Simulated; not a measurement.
# CeRu3B2, PBE: a self-consistent calculation at fixed positions

Program: an electronic-structure code (development build), plane waves with its own PAW datasets. The cell is a known structure type with other elements put in, at an estimated volume. It was generated, and needn't be a real material.

## Input

Lengths are in Å, energies in eV and positions fractional. Keys for the starting density, mixing and convergence are left out.

```yaml
crystal:
  lattice:
    - [5.662883, 0.0, 0.0]
    - [-2.831441, 4.904201, 0.0]
    - [0.0, 0.0, 3.108649]
  atoms:
    - { symbol: Ce, position: [0.0, 0.0, 0.0] }
    - { symbol: Ru, position: [0.5, 0.0, 0.5] }
    - { symbol: Ru, position: [0.5, 0.5, 0.5] }
    - { symbol: Ru, position: [0.0, 0.5, 0.5] }
    - { symbol: B, position: [0.3333, 0.6667, 0.0] }
    - { symbol: B, position: [0.6666, 0.3333, 0.0] }
kpoints:
  mp_grid: { grid: [4, 4, 6], shift: [0.0, 0.0, 0.5] }
magnetization:
  spin_polarized: false
scf:
  occupations: { method: fermi_dirac }
  lower_state_search: "off"
hamiltonian:
  pseudopotentials: { kind: paw }
  xc: pbe
basis:
  ecutwfc: 420
```

## Result

- Free energy: -24526.2184 eV per cell, -4087.7031 eV per atom (its zero depends on the PAW datasets)
- Energy extrapolated to zero smearing: -24526.1195 eV per cell
- Valence electrons: 66
- k-points at the start of the run: 21
- Spin: not polarised

Electrons near each atom are the smooth valence density's integral over a sphere (radii in Å: Ce 1.40, Ru 1.40, B 1.15). The spheres may overlap, only waves up to 11 Å⁻¹ are summed, and the values aren't ionic charges.

| Atom | Electrons |
|---|---|
| Ce 1 | 9.37 |
| Ru 2 | 15.30 |
| Ru 3 | 15.30 |
| Ru 4 | 15.30 |
| B 5 | 2.94 |
| B 6 | 2.94 |

Long-wave Fourier components of the smooth valence density, as its integral over the cell times exp(-iG·r), in electrons:

| h k l | d, Å | Re | Im |
|---|---|---|---|
| 0 1 0 | 4.904 | -7.22 | 0.00 |
| 1 0 0 | 4.904 | -7.22 | 0.00 |
| 1 -1 0 | 4.904 | -7.22 | 0.00 |
| 0 0 1 | 3.109 | -22.1 | 0.00 |
| 1 1 0 | 2.831 | -2.76 | 0.00 |
| 1 -2 0 | 2.831 | -2.76 | 0.00 |
| 2 -1 0 | 2.831 | -2.76 | 0.00 |
| 0 1 1 | 2.626 | 10.8 | 0.00 |
| 0 1 -1 | 2.626 | 10.8 | 0.00 |
| 1 0 1 | 2.626 | 10.8 | 0.00 |
| 1 0 -1 | 2.626 | 10.8 | 0.00 |
| 1 -1 1 | 2.626 | 10.8 | 0.00 |
| 1 -1 -1 | 2.626 | 10.8 | 0.00 |
| 0 2 0 | 2.452 | 25.2 | 0.00 |

This state isn't known to be the ground state.
